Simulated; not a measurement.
# Au6Pb2Tl8, a composed functional: a self-consistent calculation at fixed positions

Program: an electronic-structure code (development build), plane waves with its own PAW datasets. The cell is a known structure type with other elements put in, at an estimated volume. It was generated, and needn't be a real material.

## Input

Lengths are in Å, energies in eV and positions fractional. Keys for the starting density, mixing and convergence are left out.

```yaml
crystal:
  lattice:
    - [0.0, 8.279569, 0.0]
    - [8.279569, 0.0, 0.0]
    - [4.139785, 4.139785, -6.109328]
  atoms:
    - { symbol: Au, position: [0.25, 0.25, 0.5] }
    - { symbol: Au, position: [0.75, 0.75, 0.5] }
    - { symbol: Au, position: [0.836, 0.336, 0.0] }
    - { symbol: Au, position: [0.336, 0.164, 0.0] }
    - { symbol: Au, position: [0.164, 0.664, 0.0] }
    - { symbol: Au, position: [0.664, 0.836, 0.0] }
    - { symbol: Pb, position: [0.0, 0.0, 0.0] }
    - { symbol: Pb, position: [0.5, 0.5, 0.0] }
    - { symbol: Tl, position: [0.8096, 0.3096, 0.676] }
    - { symbol: Tl, position: [0.3096, 0.5144, 0.676] }
    - { symbol: Tl, position: [0.5144, 0.0144, 0.676] }
    - { symbol: Tl, position: [0.0144, 0.8096, 0.676] }
    - { symbol: Tl, position: [0.6904, 0.4856, 0.324] }
    - { symbol: Tl, position: [0.1904, 0.6904, 0.324] }
    - { symbol: Tl, position: [0.9856, 0.1904, 0.324] }
    - { symbol: Tl, position: [0.4856, 0.9856, 0.324] }
kpoints:
  mp_grid: { grid: [3, 3, 3], shift: [0.0, 0.0, 0.0] }
magnetization:
  spin_polarized: false
scf:
  occupations: { method: fermi_dirac }
  lower_state_search: "off"
hamiltonian:
  pseudopotentials: { kind: paw }
  xc: { exchange: r2scan, correlation: pbe }
basis:
  ecutwfc: 500
```

## Result

- Free energy: -194461.9051 eV per cell, -12153.8691 eV per atom (its zero depends on the PAW datasets)
- Energy extrapolated to zero smearing: -194461.7960 eV per cell
- Valence electrons: 246
- k-points at the start of the run: 6
- Spin: not polarised

Electrons near each atom are the smooth valence density's integral over a sphere (radii in Å: Au 1.40, Pb 1.40, Tl 1.40). The spheres may overlap, only waves up to 11 Å⁻¹ are summed, and the values aren't ionic charges.

| Atom | Electrons |
|---|---|
| Au 1 | 17.74 |
| Au 2 | 17.74 |
| Au 3 | 17.79 |
| Au 4 | 17.79 |
| Au 5 | 17.79 |
| Au 6 | 17.79 |
| Pb 7 | 11.92 |
| Pb 8 | 11.92 |
| Tl 9 | 11.23 |
| Tl 10 | 11.23 |
| Tl 11 | 11.23 |
| Tl 12 | 11.23 |
| Tl 13 | 11.23 |
| Tl 14 | 11.23 |
| Tl 15 | 11.23 |
| Tl 16 | 11.23 |

Long-wave Fourier components of the smooth valence density, as its integral over the cell times exp(-iG·r), in electrons:

| h k l | d, Å | Re | Im |
|---|---|---|---|
| 0 0 1 | 6.109 | 17.9 | 0.00 |
| 1 1 1 | 5.854 | 7.79 | 0.00 |
| 1 -1 0 | 5.854 | 7.79 | 0.00 |
| 1 1 0 | 4.227 | -13.6 | 0.00 |
| 1 1 2 | 4.227 | -13.6 | 0.00 |
| 1 -1 1 | 4.227 | -13.6 | 0.00 |
| 1 -1 -1 | 4.227 | -13.6 | 0.00 |
| 0 2 1 | 4.140 | 0.84 | 0.00 |
| 2 0 1 | 4.140 | 0.84 | 0.00 |
| 1 -2 0 | 3.544 | 14.4 | 0.00 |
| 2 -1 0 | 3.544 | -14.4 | 0.00 |
| 1 2 1 | 3.544 | -14.4 | 0.00 |
| 1 -2 -1 | 3.544 | 14.4 | 0.00 |
| 2 1 1 | 3.544 | 14.4 | 0.00 |

This state isn't known to be the ground state.
